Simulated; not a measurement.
# TlPd2, r2SCAN: a self-consistent calculation at fixed positions

Program: an electronic-structure code (development build), plane waves with its own PAW datasets. The cell is a known structure type with other elements put in, at an estimated volume. It was generated, and needn't be a real material.

## Input

Lengths are in Å, energies in eV and positions fractional. Keys for the starting density, mixing and convergence are left out.

```yaml
crystal:
  lattice:
    - [3.562786, 0.0, 0.0]
    - [-1.781393, 3.085466, 0.0]
    - [0.0, 0.0, 5.457202]
  atoms:
    - { symbol: Tl, position: [0.0, 0.0, 0.0] }
    - { symbol: Pd, position: [0.33333, 0.66667, 0.265] }
    - { symbol: Pd, position: [0.66667, 0.33333, 0.735] }
kpoints:
  mp_grid: { grid: [6, 6, 4], shift: [0.0, 0.0, 0.5] }
magnetization:
  spin_polarized: false
scf:
  occupations: { method: fermi_dirac }
  lower_state_search: "off"
hamiltonian:
  pseudopotentials: { kind: paw }
  xc: r2scan
basis:
  ecutwfc: 500
```

## Result

- Free energy: -25428.6475 eV per cell, -8476.2158 eV per atom (its zero depends on the PAW datasets)
- Energy extrapolated to zero smearing: -25428.6302 eV per cell
- Valence electrons: 49
- k-points at the start of the run: 20
- Spin: not polarised

Electrons near each atom are the smooth valence density's integral over a sphere (radii in Å: Tl 1.40, Pd 1.40). The spheres may overlap, only waves up to 11 Å⁻¹ are summed, and the values aren't ionic charges.

| Atom | Electrons |
|---|---|
| Tl 1 | 11.81 |
| Pd 2 | 17.36 |
| Pd 3 | 17.36 |

Long-wave Fourier components of the smooth valence density, as its integral over the cell times exp(-iG·r), in electrons:

| h k l | d, Å | Re | Im |
|---|---|---|---|
| 0 0 1 | 5.457 | 7.54 | 0.00 |
| 0 1 0 | 3.086 | -4.82 | 0.00 |
| 1 0 0 | 3.086 | -4.82 | 0.00 |
| 1 -1 0 | 3.086 | -4.82 | 0.00 |
| 0 0 2 | 2.729 | -15.0 | 0.00 |
| 0 1 1 | 2.686 | 25.3 | 0.00 |
| 0 1 -1 | 2.686 | -11.3 | 0.00 |
| 1 0 1 | 2.686 | -11.3 | 0.00 |
| 1 0 -1 | 2.686 | 25.3 | 0.00 |
| 1 -1 1 | 2.686 | 25.3 | 0.00 |
| 1 -1 -1 | 2.686 | -11.3 | 0.00 |
| 0 1 2 | 2.044 | 9.17 | 0.00 |
| 0 1 -2 | 2.044 | 14.0 | 0.00 |
| 1 0 2 | 2.044 | 14.0 | 0.00 |

This state isn't known to be the ground state.
